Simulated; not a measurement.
# Te3KMn, r2SCAN with spin-orbit coupling: a self-consistent calculation at fixed positions

Program: an electronic-structure code (development build), plane waves with its own PAW datasets. The cell is a known structure type with other elements put in, at an estimated volume. It was generated, and needn't be a real material.

## Input

Lengths are in Å, energies in eV and positions fractional. Keys for the starting density, mixing and convergence are left out.

```yaml
crystal:
  lattice:
    - [5.107907, 0.0, 0.0]
    - [0.0, 5.107907, 0.0]
    - [0.0, 0.0, 5.107907]
  atoms:
    - { symbol: Te, position: [0.5, 0.0, 0.0] }
    - { symbol: Te, position: [0.0, 0.5, 0.0] }
    - { symbol: Te, position: [0.0, 0.0, 0.5] }
    - { symbol: K, position: [0.5, 0.5, 0.5] }
    - { symbol: Mn, position: [0.0, 0.0, 0.0] }
kpoints:
  mp_grid: { grid: [4, 4, 4], shift: [0.0, 0.0, 0.0] }
magnetization:
  noncollinear: true
  spin_orbit: true
scf:
  occupations: { method: fermi_dirac }
hamiltonian:
  pseudopotentials: { kind: paw_fr }
  xc: r2scan
basis:
  ecutwfc: 500
```

## Result

- Free energy: -26394.6953 eV per cell, -5278.9391 eV per atom (its zero depends on the PAW datasets)
- Energy extrapolated to zero smearing: -26394.5672 eV per cell
- Valence electrons: 72
- k-points at the start of the run: 10
- Spin: spinor wavefunctions, with every site's spin moment under 0.01 μB

Electrons near each atom are the smooth valence density's integral over a sphere (radii in Å: Te 1.40, K 1.40, Mn 1.40). The spheres may overlap, only waves up to 11 Å⁻¹ are summed, and the values aren't ionic charges.

| Atom | Electrons |
|---|---|
| Te 1 | 14.17 |
| Te 2 | 14.17 |
| Te 3 | 14.17 |
| K 4 | 7.86 |
| Mn 5 | 14.78 |

Long-wave Fourier components of the smooth valence density, as its integral over the cell times exp(-iG·r), in electrons:

| h k l | d, Å | Re | Im |
|---|---|---|---|
| 0 0 1 | 5.108 | 19.0 | 0.00 |
| 0 1 0 | 5.108 | 19.0 | 0.00 |
| 1 0 0 | 5.108 | 19.0 | 0.00 |
| 0 1 1 | 3.612 | 6.43 | 0.00 |
| 0 1 -1 | 3.612 | 6.43 | 0.00 |
| 1 0 1 | 3.612 | 6.43 | 0.00 |
| 1 0 -1 | 3.612 | 6.43 | 0.00 |
| 1 1 0 | 3.612 | 6.43 | 0.00 |
| 1 -1 0 | 3.612 | 6.43 | 0.00 |
| 1 1 1 | 2.949 | -22.3 | 0.00 |
| 1 1 -1 | 2.949 | -22.3 | 0.00 |
| 1 -1 1 | 2.949 | -22.3 | 0.00 |
| 1 -1 -1 | 2.949 | -22.3 | 0.00 |
| 0 0 2 | 2.554 | 37.6 | 0.00 |

A later search on this cell and these settings reached a state 399 meV per atom lower, so the state above isn't the ground state.
